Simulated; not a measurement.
# HBeO3, PBE0: a self-consistent calculation at fixed positions

Program: an electronic-structure code (development build), plane waves with its own PAW datasets. The cell is a known structure type with other elements put in, then strained and with its atoms displaced. It was generated, and needn't be a real material.

## Input

Lengths are in Å, energies in eV and positions fractional. Keys for the starting density, mixing and convergence are left out.

```yaml
crystal:
  lattice:
    - [3.02477, -0.007833, -0.00723]
    - [-0.007833, 2.988218, 0.033605]
    - [-0.00723, 0.033605, 2.969424]
  atoms:
    - { symbol: H, position: [0.990068, 0.002678, 0.015187] }
    - { symbol: Be, position: [0.467925, 0.471232, 0.495093] }
    - { symbol: O, position: [0.014553, 0.480841, 0.491657] }
    - { symbol: O, position: [0.499687, 0.04242, 0.458611] }
    - { symbol: O, position: [0.530584, 0.471952, 0.095364] }
kpoints:
  mp_grid: { grid: [4, 4, 4], shift: [0, 0, 0] }
magnetization:
  spin_polarized: false
scf:
  occupations: { method: fermi_dirac }
hamiltonian:
  pseudopotentials: { kind: paw }
  xc: pbe0
basis:
  ecutwfc: 420
```

## Result

The hybrid ran on the mesh above. Its free energy and density were then corrected to a 6×6×6 mesh, by adding the change that a PBE run showed between the two meshes.

- Free energy: -1792.5150 eV per cell, -358.5030 eV per atom (its zero depends on the PAW datasets)
- Valence electrons: 21
- k-points at the start of the run: 36
- Spin: not polarised

Electrons near each atom are the smooth valence density's integral over a sphere (radii in Å: H 0.66, Be 1.31, O 0.95). The spheres may overlap, only waves up to 11 Å⁻¹ are summed, and the values aren't ionic charges.

| Atom | Electrons |
|---|---|
| H 1 | 0.31 |
| Be 2 | 10.49 |
| O 3 | 5.78 |
| O 4 | 5.80 |
| O 5 | 5.82 |

Long-wave Fourier components of the smooth valence density, as its integral over the cell times exp(-iG·r), in electrons:

| h k l | d, Å | Re | Im |
|---|---|---|---|
| 1 0 0 | 3.025 | -4.42 | 0.29 |
| 0 1 0 | 2.988 | -4.71 | -2.59 |
| 0 0 1 | 2.969 | -5.35 | -3.85 |
| 1 -1 0 | 2.131 | -2.76 | -1.33 |
| 0 1 1 | 2.130 | -2.42 | 1.97 |
| 1 0 -1 | 2.124 | -2.50 | -1.59 |
| 1 1 0 | 2.120 | -2.61 | 0.87 |
| 1 0 1 | 2.114 | -1.95 | 3.37 |
| 0 1 -1 | 2.083 | -1.54 | -0.35 |
| 1 -1 -1 | 1.747 | 7.12 | 0.09 |
| 1 1 1 | 1.736 | 6.81 | -1.39 |
| 1 -1 1 | 1.716 | 5.99 | -1.24 |
| 1 1 -1 | 1.715 | 6.70 | 0.07 |
| 2 0 0 | 1.512 | 5.38 | -0.99 |

This state isn't known to be the ground state.
